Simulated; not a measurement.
# Ta2P2, HSE06: a self-consistent calculation at fixed positions

Program: an electronic-structure code (development build), plane waves with its own PAW datasets. The cell matches entry 9008974 of the Crystallography Open Database, at 1.022 times its volume per atom.

## Input

Lengths are in Å, energies in eV and positions fractional. Keys for the starting density, mixing and convergence are left out.

```yaml
crystal:
  lattice:
    - [0.0, 3.353928, 0.0]
    - [3.353928, 0.0, 0.0]
    - [1.676964, 1.676964, -5.735922]
  atoms:
    - { symbol: Ta, position: [0.0, 0.0, 0.0] }
    - { symbol: Ta, position: [0.75, 0.25, 0.5] }
    - { symbol: P, position: [0.5, 0.5, 0.0] }
    - { symbol: P, position: [0.25, 0.75, 0.5] }
kpoints:
  mp_grid: { grid: [4, 4, 2], shift: [0, 0, 0] }
magnetization:
  spin_polarized: false
scf:
  occupations: { method: fermi_dirac }
hamiltonian:
  pseudopotentials: { kind: paw }
  xc: hse06
basis:
  ecutwfc: 420
```

## Result

The hybrid ran on the mesh above. Its free energy and density were then corrected to a 6×6×3 mesh, by adding the change that a PBE run showed between the two meshes.

- Free energy: -21378.4806 eV per cell, -5344.6201 eV per atom (its zero depends on the PAW datasets)
- Valence electrons: 36
- k-points at the start of the run: 14
- Spin: not polarised

Electrons near each atom are the smooth valence density's integral over a sphere (radii in Å: Ta 1.40, P 1.39). The spheres may overlap, only waves up to 11 Å⁻¹ are summed, and the values aren't ionic charges.

| Atom | Electrons |
|---|---|
| Ta 1 | 11.47 |
| Ta 2 | 11.47 |
| P 3 | 5.18 |
| P 4 | 5.18 |

Long-wave Fourier components of the smooth valence density, as its integral over the cell times exp(-iG·r), in electrons:

| h k l | d, Å | Re | Im |
|---|---|---|---|
| 0 1 0 | 3.219 | 5.04 | -5.04 |
| 0 1 1 | 3.219 | 5.04 | 5.04 |
| 1 0 0 | 3.219 | 5.04 | 5.04 |
| 1 0 1 | 3.219 | 5.04 | -5.04 |
| 0 0 2 | 2.868 | 15.6 | 0.00 |
| 0 1 2 | 2.522 | 4.02 | -4.02 |
| 0 1 -1 | 2.522 | 4.02 | 4.02 |
| 1 0 2 | 2.522 | 4.02 | 4.02 |
| 1 0 -1 | 2.522 | 4.02 | -4.02 |
| 1 1 0 | 2.192 | 9.27 | 0.00 |
| 1 1 2 | 2.192 | 9.26 | 0.00 |
| 1 -1 1 | 2.192 | 9.25 | 0.00 |
| 1 -1 -1 | 2.192 | 9.25 | 0.00 |
| 0 1 3 | 1.894 | 2.81 | 2.81 |

This state isn't known to be the ground state.
